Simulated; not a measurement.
# Pd2Ga3GeTm2, a composed functional: a self-consistent calculation at fixed positions

Program: an electronic-structure code (development build), plane waves with its own PAW datasets. The cell is a crystal's, with a point defect. It was generated, and needn't be a real material.

## Input

Lengths are in Å, energies in eV and positions fractional. Keys for the starting density, mixing and convergence are left out.

```yaml
crystal:
  lattice:
    - [4.374452, -0.098628, 0.052888]
    - [2.30025, -4.968056, 0.010502]
    - [-0.079854, -0.021005, -6.477837]
  atoms:
    - { symbol: Pd, position: [0.781971, 0.403364, 0.73604] }
    - { symbol: Pd, position: [0.187054, 0.577131, 0.271472] }
    - { symbol: Ga, position: [0.313797, 0.273077, 0.933407] }
    - { symbol: Ga, position: [0.6879, 0.702121, 0.461552] }
    - { symbol: Ge, position: [0.601032, 0.769581, 0.049799] }
    - { symbol: Ga, position: [0.350501, 0.270763, 0.58992] }
    - { symbol: Tm, position: [0.108084, 0.858171, 0.748071] }
    - { symbol: Tm, position: [0.926671, 0.209926, 0.261808] }
kpoints:
  mp_grid: { grid: [5, 4, 3], shift: [0.5, 0.5, 0.0] }
magnetization:
  spin_polarized: false
scf:
  occupations: { method: gaussian, width: 0.044 }
  lower_state_search: "off"
hamiltonian:
  pseudopotentials: { kind: paw }
  xc: { exchange: { pbe: 0.49, rpbe: 0.51 }, correlation: pbe }
basis:
  ecutwfc: 420
```

## Result

- Free energy: -55446.9709 eV per cell, -6930.8714 eV per atom (its zero depends on the PAW datasets)
- Energy extrapolated to zero smearing: -55446.9531 eV per cell
- Valence electrons: 135
- k-points at the start of the run: 30
- Spin: not polarised

Electrons near each atom are the smooth valence density's integral over a sphere (radii in Å: Pd 1.40, Ga 1.40, Ge 1.40, Tm 1.40). The spheres may overlap, only waves up to 11 Å⁻¹ are summed, and the values aren't ionic charges.

| Atom | Electrons |
|---|---|
| Pd 1 | 17.71 |
| Pd 2 | 17.53 |
| Ga 3 | 12.46 |
| Ga 4 | 12.42 |
| Ge 5 | 13.06 |
| Ga 6 | 12.53 |
| Tm 7 | 21.08 |
| Tm 8 | 21.02 |

Long-wave Fourier components of the smooth valence density, as its integral over the cell times exp(-iG·r), in electrons:

| h k l | d, Å | Re | Im |
|---|---|---|---|
| 0 0 1 | 6.476 | -4.00 | 4.55 |
| 0 1 0 | 4.915 | -13.7 | -4.91 |
| 1 1 0 | 4.063 | 4.28 | -11.1 |
| 0 1 1 | 3.929 | 4.41 | 7.84 |
| 1 0 0 | 3.927 | 15.3 | -4.33 |
| 0 1 -1 | 3.901 | 8.03 | -5.55 |
| 1 1 -1 | 3.473 | -1.46 | -8.41 |
| 1 1 1 | 3.411 | -4.15 | 4.31 |
| 1 0 -1 | 3.396 | -11.0 | 1.09 |
| 1 0 1 | 3.321 | 0.74 | -9.74 |
| 0 0 2 | 3.238 | -29.9 | 0.12 |
| 0 1 2 | 2.713 | 2.20 | 6.75 |
| 0 1 -2 | 2.695 | 1.97 | 11.6 |
| 1 2 0 | 2.681 | 8.46 | -1.93 |

This state isn't known to be the ground state.
